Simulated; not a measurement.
# Sn4Sr2V4, PBE +U: a self-consistent calculation at fixed positions

Program: an electronic-structure code (development build), plane waves with its own PAW datasets. The cell is a known structure type with other elements put in, at an estimated volume. It was generated, and needn't be a real material.

## Input

Lengths are in Å, energies in eV and positions fractional. Keys for the starting density, mixing and convergence are left out.

```yaml
crystal:
  lattice:
    - [0.0, 4.3253923, 0.0]
    - [4.3253923, 0.0, 0.0]
    - [4.3253923, 4.3253923, -10.85227407]
  atoms:
    - { symbol: Sn, position: [0.378, 0.378, 0.122] }
    - { symbol: Sn, position: [0.378, 0.378, 0.622] }
    - { symbol: Sn, position: [0.622, 0.622, 0.378] }
    - { symbol: Sn, position: [0.622, 0.622, 0.878] }
    - { symbol: Sr, position: [0.0, 0.0, 0.0] }
    - { symbol: Sr, position: [0.0, 0.0, 0.5] }
    - { symbol: V, position: [0.75, 0.25, 0.25] }
    - { symbol: V, position: [0.75, 0.25, 0.75] }
    - { symbol: V, position: [0.25, 0.75, 0.25] }
    - { symbol: V, position: [0.25, 0.75, 0.75] }
  symmetry: { detect: false, time_reversal: true }
kpoints:
  mp_grid: { grid: [5, 5, 2], shift: [0.0, 0.0, 0.0] }
magnetization:
  spin_polarized: true
scf:
  occupations: { method: fermi_dirac, width: 0.0506 }
  lower_state_search: "off"
hamiltonian:
  pseudopotentials: { kind: paw }
  xc: pbe
  hubbard:
    projectors: all-electron-ortho-atomic
    sites: [{ species: V, l: d, u_eff: 1.85 }]
basis:
  ecutwfc: 420
```

## Result

- Free energy: -42825.9685 eV per cell, -4282.5969 eV per atom (its zero depends on the PAW datasets)
- Energy extrapolated to zero smearing: -42825.9465 eV per cell
- Valence electrons: 128
- k-points at the start of the run: 26
- Spin: collinear
- Total spin moment of the cell: about 0.0 μB

Electrons near each atom are the smooth valence density's integral over a sphere (radii in Å: Sn 1.40, Sr 1.40, V 1.40). The spheres may overlap, only waves up to 11 Å⁻¹ are summed, and the values aren't ionic charges. The spin moments are the program's own, from other spheres that don't overlap.

| Atom | Electrons | Spin moment, μB |
|---|---|---|
| Sn 1 | 12.76 | 0.00 |
| Sn 2 | 12.76 | 0.00 |
| Sn 3 | 12.76 | 0.00 |
| Sn 4 | 12.76 | 0.00 |
| Sr 5 | 8.16 | 0.00 |
| Sr 6 | 8.16 | 0.00 |
| V 7 | 12.31 | 2.35 |
| V 8 | 12.31 | -2.35 |
| V 9 | 12.31 | -2.35 |
| V 10 | 12.31 | 2.35 |

Long-wave Fourier components of the smooth valence density, as its integral over the cell times exp(-iG·r), in electrons:

| h k l | d, Å | Re | Im |
|---|---|---|---|
| 0 0 2 | 5.426 | -27.9 | 0.00 |
| 0 1 0 | 4.018 | -16.7 | 0.00 |
| 0 1 2 | 4.018 | -16.7 | 0.00 |
| 1 0 0 | 4.018 | -16.7 | 0.00 |
| 1 0 2 | 4.018 | -16.7 | 0.00 |
| 1 1 2 | 3.058 | 8.83 | 0.00 |
| 1 -1 0 | 3.058 | 8.83 | 0.00 |
| 0 1 -2 | 2.775 | 28.7 | 0.00 |
| 1 0 -2 | 2.775 | 28.7 | 0.00 |
| 0 1 4 | 2.775 | 28.7 | 0.00 |
| 1 0 4 | 2.775 | 28.7 | 0.00 |
| 0 0 4 | 2.713 | 9.29 | 0.00 |
| 1 1 0 | 2.664 | 39.5 | 0.00 |
| 1 1 4 | 2.664 | 39.5 | 0.00 |

This state isn't known to be the ground state.
